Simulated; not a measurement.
# FOCl4, PBE: a self-consistent calculation at fixed positions

Program: an electronic-structure code (development build), plane waves with its own PAW datasets. The cell is a known structure type with other elements put in, then strained and with its atoms displaced. It was generated, and needn't be a real material.

## Input

Lengths are in Å, energies in eV and positions fractional. Keys for the starting density, mixing and convergence are left out.

```yaml
crystal:
  lattice:
    - [0.088552, -0.004371, 3.97576]
    - [4.302633, -4.210632, 2.086501]
    - [4.302512, 4.299063, -1.898537]
  atoms:
    - { symbol: F, position: [0.99882, 0.009142, 0.026185] }
    - { symbol: O, position: [0.52705, 0.998778, 0.977369] }
    - { symbol: Cl, position: [0.345693, 0.773973, 0.304956] }
    - { symbol: Cl, position: [0.095279, 0.659102, 0.816154] }
    - { symbol: Cl, position: [0.81859, 0.184497, 0.657677] }
    - { symbol: Cl, position: [0.986972, 0.333213, 0.207508] }
kpoints:
  mp_grid: { grid: [5, 3, 3], shift: [0.0, 0.0, 0.5] }
magnetization:
  spin_polarized: false
scf:
  occupations: { method: fermi_dirac }
  lower_state_search: "off"
hamiltonian:
  pseudopotentials: { kind: paw }
  xc: pbe
basis:
  ecutwfc: 420
```

## Result

- Free energy: -5681.1924 eV per cell, -946.8654 eV per atom (its zero depends on the PAW datasets)
- Energy extrapolated to zero smearing: -5680.9637 eV per cell
- Valence electrons: 41
- k-points at the start of the run: 23
- Spin: not polarised

Electrons near each atom are the smooth valence density's integral over a sphere (radii in Å: F 0.96, O 0.95, Cl 1.28). The spheres may overlap, only waves up to 11 Å⁻¹ are summed, and the values aren't ionic charges.

| Atom | Electrons |
|---|---|
| F 1 | 6.42 |
| O 2 | 5.09 |
| Cl 3 | 5.83 |
| Cl 4 | 5.82 |
| Cl 5 | 5.82 |
| Cl 6 | 5.82 |

Long-wave Fourier components of the smooth valence density, as its integral over the cell times exp(-iG·r), in electrons:

| h k l | d, Å | Re | Im |
|---|---|---|---|
| 0 0 1 | 6.110 | 10.6 | -1.14 |
| 0 1 0 | 5.984 | 9.09 | -0.07 |
| 0 1 1 | 4.299 | 8.16 | 1.69 |
| 0 1 -1 | 4.252 | 7.40 | 0.46 |
| 1 1 0 | 3.669 | 6.66 | -2.08 |
| 1 1 -1 | 3.603 | 7.45 | 1.29 |
| 1 0 0 | 3.595 | 7.99 | -0.81 |
| 1 0 -1 | 3.547 | 7.25 | -2.14 |
| 0 0 2 | 3.055 | -0.34 | -0.69 |
| 0 2 0 | 2.992 | 0.72 | -2.12 |
| 1 1 1 | 2.826 | -9.24 | 2.04 |
| 1 2 0 | 2.805 | 0.16 | 0.06 |
| 1 0 1 | 2.786 | -0.29 | 0.15 |
| 1 2 -1 | 2.769 | -9.42 | 4.27 |

This state isn't known to be the ground state.
